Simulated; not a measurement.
# IrAs, r2SCAN: a self-consistent calculation at fixed positions

Program: an electronic-structure code (development build), plane waves with its own PAW datasets. The cell is a known structure type with other elements put in, at an estimated volume. It was generated, and needn't be a real material.

## Input

Lengths are in Å, energies in eV and positions fractional. Keys for the starting density, mixing and convergence are left out.

```yaml
crystal:
  lattice:
    - [0.0, 2.66136644, 2.66136644]
    - [2.66136644, 0.0, 2.66136644]
    - [2.66136644, 2.66136644, 0.0]
  atoms:
    - { symbol: Ir, position: [0.0, 0.0, 0.0], spin: 1.0 }
    - { symbol: As, position: [0.5, 0.5, 0.5] }
kpoints:
  mp_grid: { grid: [6, 6, 6], shift: [0.0, 0.0, 0.0] }
magnetization:
  spin_polarized: true
scf:
  occupations: { method: fermi_dirac, width: 0.0496 }
hamiltonian:
  pseudopotentials: { kind: paw }
  xc: r2scan
basis:
  ecutwfc: 500
```

## Result

- Free energy: -16812.5181 eV per cell, -8406.2591 eV per atom (its zero depends on the PAW datasets)
- Energy extrapolated to zero smearing: -16812.5133 eV per cell
- Valence electrons: 32
- k-points at the start of the run: 16
- Spin: collinear, with every site's spin moment under 0.01 μB

Electrons near each atom are the smooth valence density's integral over a sphere (radii in Å: Ir 1.40, As 1.40). The spheres may overlap, only waves up to 11 Å⁻¹ are summed, and the values aren't ionic charges.

| Atom | Electrons |
|---|---|
| Ir 1 | 15.86 |
| As 2 | 14.07 |

Long-wave Fourier components of the smooth valence density, as its integral over the cell times exp(-iG·r), in electrons:

| h k l | d, Å | Re | Im |
|---|---|---|---|
| 0 0 1 | 3.073 | 0.07 | 0.00 |
| 0 1 0 | 3.073 | 0.07 | 0.00 |
| 1 0 0 | 3.073 | 0.07 | 0.00 |
| 1 1 1 | 3.073 | 0.07 | 0.00 |
| 0 1 1 | 2.661 | 17.9 | 0.00 |
| 1 0 1 | 2.661 | 17.9 | 0.00 |
| 1 1 0 | 2.661 | 17.9 | 0.00 |
| 0 1 -1 | 1.882 | 11.8 | 0.00 |
| 1 0 -1 | 1.882 | 11.8 | 0.00 |
| 1 1 2 | 1.882 | 11.8 | 0.00 |
| 1 -1 0 | 1.882 | 11.8 | 0.00 |
| 1 2 1 | 1.882 | 11.8 | 0.00 |
| 2 1 1 | 1.882 | 11.8 | 0.00 |
| 0 1 2 | 1.605 | -2.07 | 0.00 |

This state isn't known to be the ground state.
